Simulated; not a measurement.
# PtO, r2SCAN: a self-consistent calculation at fixed positions

Program: an electronic-structure code (development build), plane waves with its own PAW datasets. The system is an isolated atom, molecule or cluster in a periodic box.

## Input

Lengths are in Å, energies in eV and positions fractional. Keys for the starting density, mixing and convergence are left out.

```yaml
crystal:
  lattice:
    - [10.279511, 0.0, 0.0]
    - [0.0, 11.783109, 0.0]
    - [0.0, 0.0, 11.476966]
  atoms:
    - { symbol: Pt, position: [0.708155, 0.88919, 0.617017] }
    - { symbol: O, position: [0.798321, 0.96219, 0.465498] }
kpoints:
  mp_grid: { grid: [1, 1, 1], shift: [0.0, 0.0, 0.0] }
magnetization:
  spin_polarized: false
scf:
  occupations: { method: fermi_dirac }
  lower_state_search: "off"
hamiltonian:
  pseudopotentials: { kind: paw }
  xc: r2scan
basis:
  ecutwfc: 500
```

## Result

- Free energy: -13096.2443 eV per cell, -6548.1221 eV per atom (its zero depends on the PAW datasets)
- Energy extrapolated to zero smearing: -13096.0664 eV per cell
- Valence electrons: 24
- k-points at the start of the run: 1
- Spin: not polarised

Electrons near each atom are the smooth valence density's integral over a sphere (radii in Å: Pt 1.40, O 0.95). The spheres may overlap, only waves up to 11 Å⁻¹ are summed, and the values aren't ionic charges.

| Atom | Electrons |
|---|---|
| Pt 1 | 16.46 |
| O 2 | 5.23 |

Long-wave Fourier components of the smooth valence density, as its integral over the cell times exp(-iG·r), in electrons:

| h k l | d, Å | Re | Im |
|---|---|---|---|
| 0 1 0 | 11.783 | 19.1 | 12.4 |
| 0 0 1 | 11.477 | -18.7 | 10.1 |
| 1 0 0 | 10.280 | -2.53 | 22.1 |
| 0 1 1 | 8.222 | -21.8 | -2.01 |
| 0 1 -1 | 8.222 | -8.36 | -16.5 |
| 1 1 0 | 7.746 | -12.9 | 15.3 |
| 1 -1 0 | 7.746 | 9.89 | 19.8 |
| 1 0 1 | 7.657 | -7.88 | -20.4 |
| 1 0 -1 | 7.657 | 10.8 | -14.1 |
| 1 1 1 | 6.421 | 4.34 | -21.0 |
| 1 1 -1 | 6.421 | 14.2 | -3.71 |
| 1 -1 1 | 6.421 | -16.3 | -11.7 |
| 1 -1 -1 | 6.421 | 0.66 | -19.2 |
| 0 2 0 | 5.892 | 7.82 | 17.7 |

This state isn't known to be the ground state.
